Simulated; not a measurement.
# Ir2Se6, r2SCANh: a self-consistent calculation at fixed positions

Program: an electronic-structure code (development build), plane waves with its own PAW datasets. The cell is a known structure type with other elements put in, at an estimated volume. It was generated, and needn't be a real material.

## Input

Lengths are in Å, energies in eV and positions fractional. Keys for the starting density, mixing and convergence are left out.

```yaml
crystal:
  lattice:
    - [0.0, -3.503315, 5.162946]
    - [2.838898, -2.052754, -5.162946]
    - [4.017494, 2.052754, 5.162946]
  atoms:
    - { symbol: Ir, position: [0.0, 0.0, 0.0] }
    - { symbol: Ir, position: [0.5, 0.5, 0.5] }
    - { symbol: Se, position: [0.417, 0.917, 0.75] }
    - { symbol: Se, position: [0.083, 0.25, 0.75] }
    - { symbol: Se, position: [0.75, 0.583, 0.75] }
    - { symbol: Se, position: [0.583, 0.083, 0.25] }
    - { symbol: Se, position: [0.917, 0.75, 0.25] }
    - { symbol: Se, position: [0.25, 0.417, 0.25] }
kpoints:
  mp_grid: { grid: [2, 2, 2], shift: [0, 0, 0] }
magnetization:
  spin_polarized: false
scf:
  occupations: { method: methfessel_paxton, width: 0.0216 }
hamiltonian:
  pseudopotentials: { kind: paw }
  xc: r2scanh
basis:
  ecutwfc: 500
```

## Result

The hybrid ran on the mesh above. Its free energy and density were then corrected to a 4×4×3 mesh, by adding the change that an r2SCAN run showed between the two meshes.

- Free energy: -56760.1577 eV per cell, -7095.0197 eV per atom (its zero depends on the PAW datasets)
- Valence electrons: 130
- k-points at the start of the run: 4
- Spin: not polarised

Electrons near each atom are the smooth valence density's integral over a sphere (radii in Å: Ir 1.40, Se 1.40). The spheres may overlap, only waves up to 11 Å⁻¹ are summed, and the values aren't ionic charges.

| Atom | Electrons |
|---|---|
| Ir 1 | 15.96 |
| Ir 2 | 15.96 |
| Se 3 | 14.80 |
| Se 4 | 14.80 |
| Se 5 | 14.80 |
| Se 6 | 14.80 |
| Se 7 | 14.80 |
| Se 8 | 14.80 |

Long-wave Fourier components of the smooth valence density, as its integral over the cell times exp(-iG·r), in electrons:

| h k l | d, Å | Re | Im |
|---|---|---|---|
| 1 -1 0 | 4.598 | 26.3 | 0.00 |
| 0 1 -1 | 4.598 | 26.3 | 0.00 |
| 1 0 1 | 4.598 | 26.3 | 0.00 |
| 0 1 1 | 3.400 | 22.2 | 0.00 |
| 1 0 -1 | 3.400 | 22.2 | 0.00 |
| 1 -1 2 | 3.400 | 22.2 | 0.00 |
| 1 1 0 | 3.120 | -12.6 | 0.00 |
| 1 -2 1 | 3.120 | -12.6 | 0.00 |
| 2 -1 1 | 3.120 | -12.6 | 0.00 |
| 0 0 2 | 2.917 | -44.4 | 0.00 |
| 1 -2 0 | 2.751 | -52.9 | 0.00 |
| 1 1 1 | 2.751 | 52.9 | 0.00 |
| 1 -2 2 | 2.751 | 52.9 | 0.00 |
| 2 -1 0 | 2.751 | 52.9 | 0.00 |

This state isn't known to be the ground state.
